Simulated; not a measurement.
# Cl, r2SCAN: a self-consistent calculation at fixed positions

Program: an electronic-structure code (development build), plane waves with its own PAW datasets. The system is an isolated atom, molecule or cluster in a periodic box.

## Input

Lengths are in Å, energies in eV and positions fractional. Keys for the starting density, mixing and convergence are left out.

```yaml
crystal:
  lattice:
    - [10.125941, 0.0, 0.0]
    - [0.0, 8.59523, 0.0]
    - [0.0, 0.0, 11.444124]
  atoms:
    - { symbol: Cl, position: [0.003587, 0.678197, 0.214874] }
kpoints:
  mp_grid: { grid: [1, 1, 1], shift: [0.0, 0.0, 0.0] }
magnetization:
  spin_polarized: false
scf:
  occupations: { method: fermi_dirac }
  lower_state_search: "off"
hamiltonian:
  pseudopotentials: { kind: paw }
  xc: r2scan
basis:
  ecutwfc: 500
```

## Result

- Free energy: -1081.8344 eV per cell, -1081.8344 eV per atom (its zero depends on the PAW datasets)
- Energy extrapolated to zero smearing: -1081.6992 eV per cell
- Valence electrons: 7
- k-points at the start of the run: 1
- Spin: not polarised

Electrons near each atom are the smooth valence density's integral over a sphere (radii in Å: Cl 1.28). The spheres may overlap, only waves up to 11 Å⁻¹ are summed, and the values aren't ionic charges.

| Atom | Electrons |
|---|---|
| Cl 1 | 5.83 |

Long-wave Fourier components of the smooth valence density, as its integral over the cell times exp(-iG·r), in electrons:

| h k l | d, Å | Re | Im |
|---|---|---|---|
| 0 0 1 | 11.444 | 1.46 | -6.49 |
| 1 0 0 | 10.126 | 6.55 | -0.15 |
| 0 1 0 | 8.595 | -2.78 | 5.75 |
| 1 0 1 | 7.583 | 1.23 | -6.10 |
| 1 0 -1 | 7.583 | 1.50 | 6.04 |
| 0 1 1 | 6.873 | 4.75 | 3.78 |
| 0 1 -1 | 6.873 | -5.91 | -1.39 |
| 1 1 0 | 6.553 | -2.49 | 5.44 |
| 1 -1 0 | 6.553 | -2.73 | -5.33 |
| 0 0 2 | 5.722 | -5.16 | -2.44 |
| 1 1 1 | 5.687 | 4.53 | 3.44 |
| 1 1 -1 | 5.687 | -5.57 | -1.17 |
| 1 -1 1 | 5.687 | -5.51 | 1.42 |
| 1 -1 -1 | 5.687 | 4.37 | -3.64 |

This state isn't known to be the ground state.
